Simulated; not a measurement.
# La2Co2AlC, PBE: a self-consistent calculation at fixed positions

Program: an electronic-structure code (development build), plane waves with its own PAW datasets. The cell is strained, with displaced atoms. It was generated, and needn't be a real material.

## Input

Lengths are in Å, energies in eV and positions fractional. Keys for the starting density, mixing and convergence are left out.

```yaml
crystal:
  lattice:
    - [-2.198922, 3.079559, 4.621324]
    - [4.354797, -0.008957, -0.013786]
    - [2.185829, 3.037539, -4.59908]
  atoms:
    - { symbol: La, position: [0.183928, 0.670004, 0.825557] }
    - { symbol: La, position: [0.778171, 0.3113, 0.161424] }
    - { symbol: Co, position: [0.290075, 0.003766, 0.301429] }
    - { symbol: Co, position: [0.718784, 0.024273, 0.708148] }
    - { symbol: Al, position: [0.494281, 0.486649, 0.489153] }
    - { symbol: C, position: [0.986274, 0.015453, 0.998765] }
kpoints:
  mp_grid: { grid: [4, 5, 4], shift: [0.0, 0.0, 0.0] }
magnetization:
  spin_polarized: false
scf:
  occupations: { method: fermi_dirac }
  lower_state_search: "off"
hamiltonian:
  pseudopotentials: { kind: paw }
  xc: pbe
basis:
  ecutwfc: 420
```

## Result

- Free energy: -23542.6966 eV per cell, -3923.7828 eV per atom (its zero depends on the PAW datasets)
- Energy extrapolated to zero smearing: -23542.6235 eV per cell
- Valence electrons: 63
- k-points at the start of the run: 42
- Spin: not polarised

Electrons near each atom are the smooth valence density's integral over a sphere (radii in Å: La 1.40, Co 1.39, Al 1.40, C 1.06). The spheres may overlap, only waves up to 11 Å⁻¹ are summed, and the values aren't ionic charges.

| Atom | Electrons |
|---|---|
| La 1 | 8.21 |
| La 2 | 8.23 |
| Co 3 | 16.97 |
| Co 4 | 17.21 |
| Al 5 | 2.19 |
| C 6 | 3.95 |

Long-wave Fourier components of the smooth valence density, as its integral over the cell times exp(-iG·r), in electrons:

| h k l | d, Å | Re | Im |
|---|---|---|---|
| 1 0 0 | 5.112 | -0.86 | 0.93 |
| 0 0 1 | 5.078 | 0.10 | 0.46 |
| 1 0 -1 | 4.603 | 25.2 | -0.48 |
| 1 -1 -1 | 3.946 | 25.8 | 3.17 |
| 0 1 0 | 3.927 | 24.9 | -3.21 |
| 1 -1 0 | 3.554 | -14.3 | -0.63 |
| 0 1 1 | 3.541 | -12.7 | -0.38 |
| 1 0 1 | 3.058 | -11.2 | 2.90 |
| 2 -1 -1 | 2.826 | 2.82 | 0.97 |
| 1 -1 -2 | 2.808 | -0.02 | -0.65 |
| 1 1 0 | 2.805 | 3.86 | 1.38 |
| 0 1 -1 | 2.801 | -1.86 | 0.35 |
| 2 0 -1 | 2.751 | -7.92 | -0.75 |
| 1 0 -2 | 2.735 | -13.1 | -0.35 |

This state isn't known to be the ground state.
